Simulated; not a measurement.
# Se8Rh4, a composed functional: a self-consistent calculation at fixed positions

Program: an electronic-structure code (development build), plane waves with its own PAW datasets. The cell is a known structure type with other elements put in, at an estimated volume. It was generated, and needn't be a real material.

## Input

Lengths are in Å, energies in eV and positions fractional. Keys for the starting density, mixing and convergence are left out.

```yaml
crystal:
  lattice:
    - [5.820132, 0.0, 0.0]
    - [0.0, 5.820132, 0.0]
    - [0.0, 0.0, 5.820132]
  atoms:
    - { symbol: Se, position: [0.38, 0.38, 0.38] }
    - { symbol: Se, position: [0.12, 0.62, 0.88] }
    - { symbol: Se, position: [0.88, 0.12, 0.62] }
    - { symbol: Se, position: [0.62, 0.88, 0.12] }
    - { symbol: Se, position: [0.62, 0.62, 0.62] }
    - { symbol: Se, position: [0.88, 0.38, 0.12] }
    - { symbol: Se, position: [0.12, 0.88, 0.38] }
    - { symbol: Se, position: [0.38, 0.12, 0.88] }
    - { symbol: Rh, position: [0.0, 0.0, 0.0] }
    - { symbol: Rh, position: [0.5, 0.0, 0.5] }
    - { symbol: Rh, position: [0.5, 0.5, 0.0] }
    - { symbol: Rh, position: [0.0, 0.5, 0.5] }
kpoints:
  mp_grid: { grid: [3, 3, 3], shift: [0.5, 0.5, 0.5] }
magnetization:
  spin_polarized: false
scf:
  occupations: { method: fermi_dirac }
  lower_state_search: "off"
hamiltonian:
  pseudopotentials: { kind: paw }
  xc: { exchange: r2scan, correlation: pbe }
basis:
  ecutwfc: 500
```

## Result

- Free energy: -69484.6585 eV per cell, -5790.3882 eV per atom (its zero depends on the PAW datasets)
- Energy extrapolated to zero smearing: -69484.5204 eV per cell
- Valence electrons: 196
- k-points at the start of the run: 4
- Spin: not polarised

Electrons near each atom are the smooth valence density's integral over a sphere (radii in Å: Se 1.40, Rh 1.40). The spheres may overlap, only waves up to 11 Å⁻¹ are summed, and the values aren't ionic charges.

| Atom | Electrons |
|---|---|
| Se 1 | 15.39 |
| Se 2 | 15.39 |
| Se 3 | 15.39 |
| Se 4 | 15.39 |
| Se 5 | 15.39 |
| Se 6 | 15.39 |
| Se 7 | 15.39 |
| Se 8 | 15.39 |
| Rh 9 | 16.69 |
| Rh 10 | 16.69 |
| Rh 11 | 16.69 |
| Rh 12 | 16.69 |

Long-wave Fourier components of the smooth valence density, as its integral over the cell times exp(-iG·r), in electrons:

| h k l | d, Å | Re | Im |
|---|---|---|---|
| 1 1 1 | 3.360 | 10.9 | 0.00 |
| 1 1 -1 | 3.360 | 10.9 | 0.00 |
| 1 -1 1 | 3.360 | 10.9 | 0.00 |
| 1 -1 -1 | 3.360 | 10.9 | 0.00 |
| 0 0 2 | 2.910 | 47.1 | 0.00 |
| 0 2 0 | 2.910 | 47.1 | 0.00 |
| 2 0 0 | 2.910 | 47.1 | 0.00 |
| 0 2 1 | 2.603 | 53.7 | 0.00 |
| 0 2 -1 | 2.603 | -53.7 | 0.00 |
| 1 0 2 | 2.603 | 53.7 | 0.00 |
| 1 0 -2 | 2.603 | -53.7 | 0.00 |
| 2 1 0 | 2.603 | 53.7 | 0.00 |
| 2 -1 0 | 2.603 | -53.7 | 0.00 |
| 1 1 2 | 2.376 | -36.4 | 0.00 |

This state isn't known to be the ground state.
